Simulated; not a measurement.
# In3Ni2, a composed functional: a self-consistent calculation at fixed positions

Program: an electronic-structure code (development build), plane waves with its own PAW datasets. The cell is strained, with displaced atoms. It was generated, and needn't be a real material.

## Input

Lengths are in Å, energies in eV and positions fractional. Keys for the starting density, mixing and convergence are left out.

```yaml
crystal:
  lattice:
    - [2.1703, 3.560722, -0.016483]
    - [-2.274076, 3.620637, -0.094791]
    - [0.094515, -0.077541, 4.985662]
  atoms:
    - { symbol: In, position: [0.965617, 0.04458, 0.959433] }
    - { symbol: In, position: [0.338743, 0.368715, 0.594704] }
    - { symbol: In, position: [0.747116, 0.630005, 0.366899] }
    - { symbol: Ni, position: [0.32439, 0.289856, 0.126555] }
    - { symbol: Ni, position: [0.670284, 0.693735, 0.846106] }
kpoints:
  mp_grid: { grid: [3, 3, 3], shift: [0, 0, 0] }
magnetization:
  spin_polarized: false
scf:
  occupations: { method: fermi_dirac }
hamiltonian:
  pseudopotentials: { kind: paw }
  xc: { preset: r2scan0, exx: 0.264 }
basis:
  ecutwfc: 500
```

## Result

The hybrid ran on the mesh above. Its free energy and density were then corrected to a 5×5×4 mesh, by adding the change that an r2SCAN run showed between the two meshes.

- Free energy: -28518.5663 eV per cell, -5703.7133 eV per atom (its zero depends on the PAW datasets)
- Valence electrons: 75
- k-points at the start of the run: 14
- Spin: not polarised

Electrons near each atom are the smooth valence density's integral over a sphere (radii in Å: In 1.40, Ni 1.38). The spheres may overlap, only waves up to 11 Å⁻¹ are summed, and the values aren't ionic charges.

| Atom | Electrons |
|---|---|
| In 1 | 11.83 |
| In 2 | 11.83 |
| In 3 | 11.85 |
| Ni 4 | 18.16 |
| Ni 5 | 18.10 |

Long-wave Fourier components of the smooth valence density, as the integral over the cell of the density times exp(-iG·r), in electrons:

| h k l | d, Å | Re | Im |
|---|---|---|---|
| 0 0 1 | 4.981 | 15.1 | 2.48 |
| 0 1 0 | 3.823 | -12.7 | -3.01 |
| 1 0 0 | 3.731 | -10.2 | 3.00 |
| 1 1 0 | 3.588 | -20.8 | 0.31 |
| 0 1 -1 | 3.104 | 22.6 | -4.55 |
| 1 0 1 | 3.007 | -7.46 | -1.22 |
| 0 1 1 | 2.966 | -2.82 | -1.83 |
| 1 0 -1 | 2.966 | 12.4 | 1.35 |
| 1 1 -1 | 2.954 | -6.98 | -7.22 |
| 1 1 1 | 2.871 | 7.09 | 2.18 |
| 0 0 2 | 2.491 | 2.54 | 2.69 |
| 1 -1 0 | 2.220 | 36.7 | -0.84 |
| 0 1 -2 | 2.133 | 31.9 | -7.89 |
| 1 2 0 | 2.130 | 34.2 | -2.01 |

This state isn't known to be the ground state. Spin polarisation was switched off, and a magnetic state may lie much lower.
